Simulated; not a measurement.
# Tb2MoLiF6, PBE: a self-consistent calculation at fixed positions

Program: an electronic-structure code (development build), plane waves with its own PAW datasets. The cell is a known structure type with other elements put in, at an estimated volume. It was generated, and needn't be a real material.

## Input

Lengths are in Å, energies in eV and positions fractional. Keys for the starting density, mixing and convergence are left out.

```yaml
crystal:
  lattice:
    - [0.0, 3.91309156, 3.91309156]
    - [3.91309156, 0.0, 3.91309156]
    - [3.91309156, 3.91309156, 0.0]
  atoms:
    - { symbol: Tb, position: [0.25, 0.25, 0.25] }
    - { symbol: Tb, position: [0.75, 0.75, 0.75] }
    - { symbol: Mo, position: [0.0, 0.0, 0.0] }
    - { symbol: Li, position: [0.5, 0.5, 0.5] }
    - { symbol: F, position: [0.765, 0.235, 0.235] }
    - { symbol: F, position: [0.235, 0.765, 0.235] }
    - { symbol: F, position: [0.235, 0.765, 0.765] }
    - { symbol: F, position: [0.765, 0.235, 0.765] }
    - { symbol: F, position: [0.235, 0.235, 0.765] }
    - { symbol: F, position: [0.765, 0.765, 0.235] }
kpoints:
  mp_grid: { grid: [4, 4, 4], shift: [0.0, 0.0, 0.0] }
magnetization:
  spin_polarized: true
scf:
  occupations: { method: fermi_dirac, width: 0.083 }
hamiltonian:
  pseudopotentials: { kind: paw }
  xc: pbe
basis:
  ecutwfc: 420
```

## Result

- Free energy: -29898.2654 eV per cell, -2989.8265 eV per atom (its zero depends on the PAW datasets)
- Energy extrapolated to zero smearing: -29898.1271 eV per cell
- Valence electrons: 97
- k-points at the start of the run: 36 (the crystal's symmetry wasn't imposed)
- Spin: collinear
- Total spin moment of the cell: about 13.7 μB

Electrons near each atom are the smooth valence density's integral over a sphere (radii in Å: Tb 1.40, Mo 1.40, Li 1.40, F 0.96). The spheres may overlap, only waves up to 11 Å⁻¹ are summed, and the values aren't ionic charges. The spin moments are the program's own, from other spheres that don't overlap.

| Atom | Electrons | Spin moment, μB |
|---|---|---|
| Tb 1 | 16.90 | 5.45 |
| Tb 2 | 16.90 | 5.45 |
| Mo 3 | 15.04 | 0.88 |
| Li 4 | 3.26 | 0.00 |
| F 5 | 6.84 | 0.06 |
| F 6 | 6.84 | 0.06 |
| F 7 | 6.84 | 0.06 |
| F 8 | 6.84 | 0.06 |
| F 9 | 6.84 | 0.06 |
| F 10 | 6.84 | 0.06 |

Long-wave Fourier components of the smooth valence density, as its integral over the cell times exp(-iG·r), in electrons:

| h k l | d, Å | Re | Im |
|---|---|---|---|
| 1 1 1 | 4.518 | 11.8 | 0.00 |
| 0 0 1 | 4.518 | 11.8 | 0.00 |
| 0 1 0 | 4.518 | 11.8 | 0.00 |
| 1 0 0 | 4.518 | 11.8 | 0.00 |
| 0 1 1 | 3.913 | -3.59 | 0.00 |
| 1 0 1 | 3.913 | -3.59 | 0.00 |
| 1 1 0 | 3.913 | -3.59 | 0.00 |
| 1 1 2 | 2.767 | 20.9 | 0.00 |
| 1 -1 0 | 2.767 | 20.9 | 0.00 |
| 0 1 -1 | 2.767 | 20.9 | 0.00 |
| 1 0 -1 | 2.767 | 20.9 | 0.00 |
| 1 2 1 | 2.767 | 20.9 | 0.00 |
| 2 1 1 | 2.767 | 20.9 | 0.00 |
| 0 1 2 | 2.360 | 3.43 | 0.00 |

This state isn't known to be the ground state. An open f shell has many self-consistent states, and a run often ends in a higher one.
